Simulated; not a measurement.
# NaBr, a composed functional: a self-consistent calculation at fixed positions

Program: an electronic-structure code (development build), plane waves with its own PAW datasets. The cell is a known structure type with other elements put in, then strained and with its atoms displaced. It was generated, and needn't be a real material.

## Input

Lengths are in Å, energies in eV and positions fractional. Keys for the starting density, mixing and convergence are left out.

```yaml
crystal:
  lattice:
    - [0.004447, 2.958239, 2.950857]
    - [3.006286, -0.017804, 2.973108]
    - [2.992276, 2.96648, -0.003794]
  atoms:
    - { symbol: Na, position: [0.971492, 0.998713, 0.028877] }
    - { symbol: Br, position: [0.473387, 0.528297, 0.491618] }
kpoints:
  mp_grid: { grid: [5, 5, 5], shift: [0.0, 0.5, 0.5] }
magnetization:
  spin_polarized: false
scf:
  occupations: { method: fermi_dirac, width: 0.0207 }
  lower_state_search: "off"
hamiltonian:
  pseudopotentials: { kind: paw }
  xc: { exchange: { pbe: 0.55, b88: 0.45 }, correlation: pbe }
basis:
  ecutwfc: 420
```

## Result

- Free energy: -4278.9249 eV per cell, -2139.4625 eV per atom (its zero depends on the PAW datasets)
- Energy extrapolated to zero smearing: -4278.9249 eV per cell
- Valence electrons: 16
- k-points at the start of the run: 63
- Spin: not polarised

Electrons near each atom are the smooth valence density's integral over a sphere (radii in Å: Na 1.40, Br 1.40). The spheres may overlap, only waves up to 11 Å⁻¹ are summed, and the values aren't ionic charges.

| Atom | Electrons |
|---|---|
| Na 1 | 8.23 |
| Br 2 | 6.13 |

Long-wave Fourier components of the smooth valence density, as the integral over the cell of the density times exp(-iG·r), in electrons:

| h k l | d, Å | Re | Im |
|---|---|---|---|
| 0 1 0 | 3.459 | 3.39 | 0.72 |
| 0 0 1 | 3.437 | 3.24 | -1.46 |
| 1 1 1 | 3.431 | 3.36 | -0.11 |
| 1 0 0 | 3.424 | 3.30 | 0.64 |
| 0 1 1 | 2.997 | 9.41 | -1.51 |
| 1 0 1 | 2.971 | 9.39 | 0.60 |
| 1 1 0 | 2.964 | 9.32 | 1.20 |
| 1 2 1 | 2.114 | 6.53 | -0.06 |
| 1 -1 0 | 2.113 | 6.40 | 1.28 |
| 0 1 -1 | 2.108 | 6.39 | 0.82 |
| 1 1 2 | 2.107 | 6.42 | -0.88 |
| 1 0 -1 | 2.101 | 6.13 | 2.06 |
| 2 1 1 | 2.089 | 6.33 | 1.21 |
| 0 2 1 | 1.810 | 4.53 | -0.70 |

This state isn't known to be the ground state.
